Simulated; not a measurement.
# Ba2Zn2F8, r2SCAN: a self-consistent calculation at fixed positions

Program: an electronic-structure code (development build), plane waves with its own PAW datasets. The cell is a crystal's, with a point defect. It was generated, and needn't be a real material.

## Input

Lengths are in Å, energies in eV and positions fractional. Keys for the starting density, mixing and convergence are left out.

```yaml
crystal:
  lattice:
    - [4.15218, -0.005631, -0.008109]
    - [2.085844, -7.290659, 0.052953]
    - [0.01129, 0.045818, -5.665187]
  atoms:
    - { symbol: Ba, position: [0.87331, 0.304693, 0.542412] }
    - { symbol: Ba, position: [0.180908, 0.700633, 0.058091] }
    - { symbol: Zn, position: [0.419929, 0.162558, 0.005664] }
    - { symbol: F, position: [0.597114, 0.813218, 0.476448] }
    - { symbol: F, position: [0.304713, 0.404072, 0.778836] }
    - { symbol: F, position: [0.694174, 0.61492, 0.319691] }
    - { symbol: F, position: [0.366796, 0.336848, 0.257681] }
    - { symbol: F, position: [0.674864, 0.657174, 0.759833] }
    - { symbol: F, position: [0.47874, 0.054853, 0.70184] }
    - { symbol: Zn, position: [0.551291, 0.941343, 0.182305] }
    - { symbol: F, position: [0.939569, 0.15306, 0.949309] }
    - { symbol: F, position: [0.073001, 0.869622, 0.493045] }
kpoints:
  mp_grid: { grid: [5, 3, 3], shift: [0.5, 0.0, 0.0] }
magnetization:
  spin_polarized: false
scf:
  occupations: { method: fermi_dirac }
  lower_state_search: "off"
hamiltonian:
  pseudopotentials: { kind: paw }
  xc: r2scan
total_charge: 1
basis:
  ecutwfc: 500
```

## Result

- Free energy: -25066.4873 eV per cell, -2088.8739 eV per atom (its zero depends on the PAW datasets)
- Energy extrapolated to zero smearing: -25066.3783 eV per cell
- Valence electrons: 99
- k-points at the start of the run: 23
- Spin: not polarised

Electrons near each atom are the smooth valence density's integral over a sphere (radii in Å: Ba 1.40, Zn 1.40, F 0.96). The spheres may overlap, only waves up to 11 Å⁻¹ are summed, and the values aren't ionic charges.

| Atom | Electrons |
|---|---|
| Ba 1 | 7.34 |
| Ba 2 | 7.32 |
| Zn 3 | 12.14 |
| F 4 | 6.53 |
| F 5 | 6.73 |
| F 6 | 6.66 |
| F 7 | 6.72 |
| F 8 | 6.64 |
| F 9 | 6.66 |
| Zn 10 | 11.57 |
| F 11 | 6.70 |
| F 12 | 6.56 |

Long-wave Fourier components of the smooth valence density, as its integral over the cell times exp(-iG·r), in electrons:

| h k l | d, Å | Re | Im |
|---|---|---|---|
| 0 1 0 | 7.287 | 10.4 | -1.59 |
| 0 0 1 | 5.665 | 4.24 | -2.61 |
| 0 1 -1 | 4.507 | -2.47 | -9.54 |
| 0 1 1 | 4.438 | 12.7 | -16.1 |
| 1 1 0 | 3.996 | -20.3 | 0.77 |
| 1 0 0 | 3.990 | -22.3 | 0.46 |
| 0 2 0 | 3.644 | -8.79 | -1.52 |
| 1 0 1 | 3.275 | -4.15 | -4.44 |
| 1 1 -1 | 3.266 | -5.61 | 6.80 |
| 1 1 1 | 3.264 | -2.83 | 13.7 |
| 1 0 -1 | 3.250 | -7.20 | -15.8 |
| 1 2 0 | 3.161 | 3.59 | 1.57 |
| 1 -1 0 | 3.152 | 5.49 | -0.22 |
| 0 2 -1 | 3.087 | -9.45 | -20.6 |

This state isn't known to be the ground state.
